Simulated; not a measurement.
# Pt6Ce3, r2SCAN: a self-consistent calculation at fixed positions

Program: an electronic-structure code (development build), plane waves with its own PAW datasets. The cell is a known structure type with other elements put in, then strained and with its atoms displaced. It was generated, and needn't be a real material.

## Input

Lengths are in Å, energies in eV and positions fractional. Keys for the starting density, mixing and convergence are left out.

```yaml
crystal:
  lattice:
    - [7.535737, -0.035518, 0.023182]
    - [-3.798628, 6.590664, 0.01356]
    - [0.012706, 0.015917, 4.147012]
  atoms:
    - { symbol: Pt, position: [0.002425, 0.994353, 0.982529] }
    - { symbol: Ce, position: [0.432857, 0.993779, 0.002181] }
    - { symbol: Ce, position: [0.583873, 0.582611, 0.987284] }
    - { symbol: Ce, position: [0.010295, 0.414159, 0.014747] }
    - { symbol: Pt, position: [0.768672, 0.00442, 0.498848] }
    - { symbol: Pt, position: [0.249108, 0.239809, 0.467687] }
    - { symbol: Pt, position: [0.004133, 0.772, 0.508721] }
    - { symbol: Pt, position: [0.666171, 0.345315, 0.503697] }
    - { symbol: Pt, position: [0.326337, 0.667573, 0.472123] }
kpoints:
  mp_grid: { grid: [3, 3, 4], shift: [0.5, 0.0, 0.5] }
magnetization:
  spin_polarized: false
scf:
  occupations: { method: fermi_dirac }
  lower_state_search: standard
hamiltonian:
  pseudopotentials: { kind: paw }
  xc: r2scan
basis:
  ecutwfc: 500
```

## Result

- Free energy: -94997.7951 eV per cell, -10555.3106 eV per atom (its zero depends on the PAW datasets)
- Energy extrapolated to zero smearing: -94997.5041 eV per cell
- Valence electrons: 144
- k-points at the start of the run: 18
- Spin: not polarised

Electrons near each atom are the smooth valence density's integral over a sphere (radii in Å: Pt 1.40, Ce 1.40). The spheres may overlap, only waves up to 11 Å⁻¹ are summed, and the values aren't ionic charges.

| Atom | Electrons |
|---|---|
| Pt 1 | 17.03 |
| Ce 2 | 9.21 |
| Ce 3 | 9.22 |
| Ce 4 | 9.21 |
| Pt 5 | 16.87 |
| Pt 6 | 16.86 |
| Pt 7 | 16.88 |
| Pt 8 | 16.98 |
| Pt 9 | 17.02 |

Long-wave Fourier components of the smooth valence density, as the integral over the cell of the density times exp(-iG·r), in electrons:

| h k l | d, Å | Re | Im |
|---|---|---|---|
| 0 1 0 | 6.572 | 11.5 | 0.90 |
| 1 -1 0 | 6.564 | 12.6 | -0.94 |
| 1 0 0 | 6.511 | 11.2 | -0.86 |
| 0 0 1 | 4.147 | -34.0 | -2.92 |
| 1 -2 0 | 3.804 | 19.8 | 13.5 |
| 1 1 0 | 3.772 | 21.9 | 13.7 |
| 2 -1 0 | 3.768 | 20.5 | -10.3 |
| 0 1 1 | 3.519 | 4.89 | 2.53 |
| 1 0 1 | 3.512 | 1.08 | 2.26 |
| 1 -1 1 | 3.508 | 8.58 | 2.94 |
| 1 -1 -1 | 3.503 | 2.43 | 1.08 |
| 0 1 -1 | 3.495 | 8.06 | -1.69 |
| 1 0 -1 | 3.483 | 10.8 | -1.82 |
| 0 2 0 | 3.286 | 0.48 | 3.25 |

This state isn't known to be the ground state. Spin polarisation was switched off, and a magnetic state may lie much lower.
